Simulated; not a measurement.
# Rh4Mg3Pr4, PBE: a self-consistent calculation at fixed positions

Program: an electronic-structure code (development build), plane waves with its own PAW datasets. The cell is a crystal's, with a point defect. It was generated, and needn't be a real material.

## Input

Lengths are in Å, energies in eV and positions fractional. Keys for the starting density, mixing and convergence are left out.

```yaml
crystal:
  lattice:
    - [6.991061, -0.048332, -0.200348]
    - [-0.027861, 4.265732, 0.056656]
    - [-0.241396, 0.118421, 8.397877]
  atoms:
    - { symbol: Rh, position: [0.251574, 0.211309, 0.3684] }
    - { symbol: Rh, position: [0.250953, 0.741517, 0.868902] }
    - { symbol: Rh, position: [0.755608, 0.246187, 0.126393] }
    - { symbol: Rh, position: [0.74273, 0.744964, 0.636355] }
    - { symbol: Mg, position: [0.358371, 0.744342, 0.555562] }
    - { symbol: Mg, position: [0.639841, 0.248756, 0.446558] }
    - { symbol: Mg, position: [0.875392, 0.759697, 0.949723] }
    - { symbol: Pr, position: [0.041127, 0.256244, 0.66411] }
    - { symbol: Pr, position: [0.489165, 0.753865, 0.176291] }
    - { symbol: Pr, position: [0.532982, 0.272967, 0.823922] }
    - { symbol: Pr, position: [0.962155, 0.774598, 0.327351] }
kpoints:
  mp_grid: { grid: [3, 4, 2], shift: [0.0, 0.5, 0.5] }
magnetization:
  spin_polarized: false
scf:
  occupations: { method: fermi_dirac }
  lower_state_search: "off"
hamiltonian:
  pseudopotentials: { kind: paw }
  xc: pbe
basis:
  ecutwfc: 420
```

## Result

- Free energy: -59124.2557 eV per cell, -5374.9323 eV per atom (its zero depends on the PAW datasets)
- Energy extrapolated to zero smearing: -59123.4008 eV per cell
- Valence electrons: 150
- k-points at the start of the run: 12
- Spin: not polarised

Electrons near each atom are the smooth valence density's integral over a sphere (radii in Å: Rh 1.40, Mg 1.40, Pr 1.40). The spheres may overlap, only waves up to 11 Å⁻¹ are summed, and the values aren't ionic charges.

| Atom | Electrons |
|---|---|
| Rh 1 | 16.25 |
| Rh 2 | 16.20 |
| Rh 3 | 16.29 |
| Rh 4 | 16.28 |
| Mg 5 | 9.21 |
| Mg 6 | 9.18 |
| Mg 7 | 9.10 |
| Pr 8 | 10.49 |
| Pr 9 | 10.48 |
| Pr 10 | 10.50 |
| Pr 11 | 10.52 |

Long-wave Fourier components of the smooth valence density, as its integral over the cell times exp(-iG·r), in electrons:

| h k l | d, Å | Re | Im |
|---|---|---|---|
| 0 0 1 | 8.385 | -9.01 | 3.39 |
| 1 0 0 | 6.982 | -5.96 | 7.68 |
| 1 0 -1 | 5.523 | -4.53 | 6.46 |
| 1 0 1 | 5.221 | 3.32 | 8.18 |
| 0 1 0 | 4.264 | 2.68 | 8.48 |
| 0 0 2 | 4.193 | -3.22 | 4.22 |
| 0 1 1 | 3.843 | -20.9 | 1.93 |
| 0 1 -1 | 3.760 | 16.6 | 13.1 |
| 1 0 -2 | 3.688 | -35.9 | 0.78 |
| 1 -1 0 | 3.659 | -3.20 | -6.02 |
| 1 1 0 | 3.619 | 7.34 | 2.54 |
| 1 0 2 | 3.507 | 31.4 | 6.55 |
| 2 0 0 | 3.491 | -26.3 | 5.51 |
| 1 -1 -1 | 3.421 | -14.9 | -3.54 |

This state isn't known to be the ground state.
